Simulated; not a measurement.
# P3Ag3Ca3, r2SCAN: a self-consistent calculation at fixed positions

Program: an electronic-structure code (development build), plane waves with its own PAW datasets. The cell is strained, with displaced atoms. It was generated, and needn't be a real material. It carries a charge of +1 e.

## Input

Lengths are in Å, energies in eV and positions fractional. Keys for the starting density, mixing and convergence are left out.

```yaml
crystal:
  lattice:
    - [6.989011, -0.004645, -0.014924]
    - [-3.498528, 6.093422, -0.006759]
    - [-0.008842, -0.009729, 4.13481]
  atoms:
    - { symbol: P, position: [0.344691, 0.65686, 0.992064] }
    - { symbol: P, position: [0.669121, 0.347895, 0.006722] }
    - { symbol: Ag, position: [0.247254, 0.974948, 0.025667] }
    - { symbol: Ag, position: [0.751643, 0.753894, 0.97163] }
    - { symbol: Ag, position: [0.013062, 0.241356, 0.006345] }
    - { symbol: Ca, position: [0.568346, 0.982317, 0.502496] }
    - { symbol: Ca, position: [0.420585, 0.414857, 0.504138] }
    - { symbol: Ca, position: [0.988009, 0.579688, 0.507252] }
    - { symbol: P, position: [0.979337, 0.998744, 0.498757] }
kpoints:
  mp_grid: { grid: [3, 3, 4], shift: [0.5, 0.0, 0.5] }
magnetization:
  spin_polarized: false
scf:
  occupations: { method: fermi_dirac }
  lower_state_search: "off"
hamiltonian:
  pseudopotentials: { kind: paw }
  xc: r2scan
total_charge: 1
basis:
  ecutwfc: 500
```

## Result

- Free energy: -30572.7571 eV per cell, -3396.9730 eV per atom (its zero depends on the PAW datasets)
- Energy extrapolated to zero smearing: -30572.7061 eV per cell
- Valence electrons: 101
- k-points at the start of the run: 18
- Spin: not polarised

Electrons near each atom are the smooth valence density's integral over a sphere (radii in Å: P 1.39, Ag 1.40, Ca 1.40). The spheres may overlap, only waves up to 11 Å⁻¹ are summed, and the values aren't ionic charges.

| Atom | Electrons |
|---|---|
| P 1 | 4.52 |
| P 2 | 4.46 |
| Ag 3 | 18.04 |
| Ag 4 | 18.15 |
| Ag 5 | 18.07 |
| Ca 6 | 8.46 |
| Ca 7 | 8.47 |
| Ca 8 | 8.44 |
| P 9 | 4.46 |

Long-wave Fourier components of the smooth valence density, as the integral over the cell of the density times exp(-iG·r), in electrons:

| h k l | d, Å | Re | Im |
|---|---|---|---|
| 0 1 0 | 6.091 | 11.4 | 3.45 |
| 1 -1 0 | 6.066 | 11.8 | 0.26 |
| 1 0 0 | 6.059 | 10.6 | -0.58 |
| 0 0 1 | 4.135 | 27.0 | 0.27 |
| 1 -2 0 | 3.513 | -17.4 | -11.6 |
| 1 1 0 | 3.509 | -13.1 | -17.2 |
| 2 -1 0 | 3.494 | -10.8 | 17.6 |
| 0 1 -1 | 3.429 | 17.0 | 3.93 |
| 1 0 -1 | 3.425 | 18.8 | -0.92 |
| 1 -1 -1 | 3.419 | 15.4 | -1.99 |
| 1 -1 1 | 3.414 | 11.8 | 3.02 |
| 0 1 1 | 3.414 | 11.2 | -1.04 |
| 1 0 1 | 3.406 | 9.74 | -2.00 |
| 0 2 0 | 3.046 | -1.56 | 4.78 |

This state isn't known to be the ground state.
